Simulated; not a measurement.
# Ca2Ti2N3, PBE: a self-consistent calculation at fixed positions

Program: an electronic-structure code (development build), plane waves with its own PAW datasets. The cell is a crystal's, with a point defect. It was generated, and needn't be a real material.

## Input

Lengths are in Å, energies in eV and positions fractional. Keys for the starting density, mixing and convergence are left out.

```yaml
crystal:
  lattice:
    - [4.015684, -0.005907, 0.074885]
    - [-0.005423, 3.557806, -0.115506]
    - [0.143493, -0.2411, 7.542249]
  atoms:
    - { symbol: Ca, position: [0.091124, 0.018588, 0.874559] }
    - { symbol: Ca, position: [0.541666, 0.456303, 0.15695] }
    - { symbol: Ti, position: [0.050899, 0.999469, 0.402867], spin: 1, spin_axis: [-0.32471, -0.68055, 0.65683] }
    - { symbol: Ti, position: [0.674981, 0.530691, 0.580785], spin: 1, spin_axis: [0.96551, -0.09145, 0.24379] }
    - { symbol: "N", position: [0.628687, 0.040962, 0.468114] }
    - { symbol: "N", position: [0.108918, 0.497584, 0.500288] }
    - { symbol: "N", position: [0.1713, 0.041757, 0.141784] }
kpoints:
  mp_grid: { grid: [5, 5, 3], shift: [0.0, 0.5, 0.5] }
magnetization:
  noncollinear: true
  spin_orbit: false
scf:
  occupations: { method: fermi_dirac, width: 0.1336 }
hamiltonian:
  pseudopotentials: { kind: paw }
  xc: pbe
total_charge: 1
basis:
  ecutwfc: 420
```

## Result

- Free energy: -9801.0489 eV per cell, -1400.1498 eV per atom (its zero depends on the PAW datasets)
- Energy extrapolated to zero smearing: -9800.9944 eV per cell
- Valence electrons: 58
- k-points at the start of the run: 38
- Spin: spinor wavefunctions, with every site's spin moment under 0.01 μB

Electrons near each atom are the smooth valence density's integral over a sphere (radii in Å: Ca 1.40, Ti 1.40, N 1.02). The spheres may overlap, only waves up to 11 Å⁻¹ are summed, and the values aren't ionic charges.

| Atom | Electrons |
|---|---|
| Ca 1 | 8.65 |
| Ca 2 | 8.62 |
| Ti 3 | 12.18 |
| Ti 4 | 11.67 |
| N 5 | 5.09 |
| N 6 | 5.05 |
| N 7 | 4.85 |

Long-wave Fourier components of the smooth valence density, as its integral over the cell times exp(-iG·r), in electrons:

| h k l | d, Å | Re | Im |
|---|---|---|---|
| 0 0 1 | 7.527 | -13.6 | -6.77 |
| 1 0 0 | 4.013 | 5.84 | -0.17 |
| 0 0 2 | 3.763 | 11.5 | -1.21 |
| 1 0 1 | 3.598 | -5.48 | -6.64 |
| 0 1 0 | 3.552 | 4.08 | -3.03 |
| 1 0 -1 | 3.487 | 1.44 | -10.0 |
| 0 1 -1 | 3.295 | 6.37 | 0.29 |
| 0 1 1 | 3.136 | 1.25 | -4.80 |
| 1 0 2 | 2.798 | 10.3 | 18.2 |
| 1 0 -2 | 2.695 | -4.56 | -12.3 |
| 0 1 -2 | 2.670 | -0.09 | -18.8 |
| 1 -1 0 | 2.662 | 16.3 | -10.8 |
| 1 1 0 | 2.659 | 13.7 | -9.99 |
| 1 -1 1 | 2.569 | 2.62 | -4.82 |

This state isn't known to be the ground state.
